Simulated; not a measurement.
# SrSnHGa, PBE: a self-consistent calculation at fixed positions

Program: an electronic-structure code (development build), plane waves with its own PAW datasets. The cell matches entry 4124022 of the Crystallography Open Database, at 1.043 times its volume per atom.

## Input

Lengths are in Å, energies in eV and positions fractional. Keys for the starting density, mixing and convergence are left out.

```yaml
crystal:
  lattice:
    - [4.546203, 0.0, 0.0]
    - [-2.273101, 3.937132, 0.0]
    - [0.0, 0.0, 5.264505]
  atoms:
    - { symbol: Sr, position: [0.0, 0.0, 0.0] }
    - { symbol: Sn, position: [0.3333, 0.6667, 0.4521] }
    - { symbol: H, position: [0.6667, 0.3333, 0.9366] }
    - { symbol: Ga, position: [0.6667, 0.3333, 0.6006] }
kpoints:
  mp_grid: { grid: [5, 5, 4], shift: [0.0, 0.0, 0.0] }
magnetization:
  spin_polarized: false
scf:
  occupations: { method: fermi_dirac }
  lower_state_search: "off"
hamiltonian:
  pseudopotentials: { kind: paw }
  xc: pbe
basis:
  ecutwfc: 420
```

## Result

- Free energy: -13369.0805 eV per cell, -3342.2701 eV per atom (its zero depends on the PAW datasets)
- Energy extrapolated to zero smearing: -13369.0770 eV per cell
- Valence electrons: 38
- k-points at the start of the run: 33
- Spin: not polarised

Electrons near each atom are the smooth valence density's integral over a sphere (radii in Å: Sr 1.40, Sn 1.40, H 0.66, Ga 1.40). The spheres may overlap, only waves up to 11 Å⁻¹ are summed, and the values aren't ionic charges.

| Atom | Electrons |
|---|---|
| Sr 1 | 7.98 |
| Sn 2 | 12.32 |
| H 3 | 0.65 |
| Ga 4 | 12.03 |

Long-wave Fourier components of the smooth valence density, as its integral over the cell times exp(-iG·r), in electrons:

| h k l | d, Å | Re | Im |
|---|---|---|---|
| 0 0 1 | 5.264 | -11.9 | 3.63 |
| 0 1 0 | 3.937 | -4.63 | -0.97 |
| 1 0 0 | 3.937 | -4.63 | 0.97 |
| 1 -1 0 | 3.937 | -4.64 | -0.97 |
| 0 1 1 | 3.153 | 19.6 | -2.71 |
| 0 1 -1 | 3.153 | 5.10 | 0.50 |
| 1 0 1 | 3.153 | 5.10 | -0.50 |
| 1 0 -1 | 3.153 | 19.6 | 2.71 |
| 1 -1 1 | 3.153 | 19.6 | -2.71 |
| 1 -1 -1 | 3.153 | 5.11 | 0.50 |
| 0 0 2 | 2.632 | 12.8 | -3.53 |
| 1 1 0 | 2.273 | 17.3 | 0.00 |
| 2 -1 0 | 2.273 | 17.3 | 0.00 |
| 1 -2 0 | 2.273 | 17.3 | 0.00 |

This state isn't known to be the ground state.
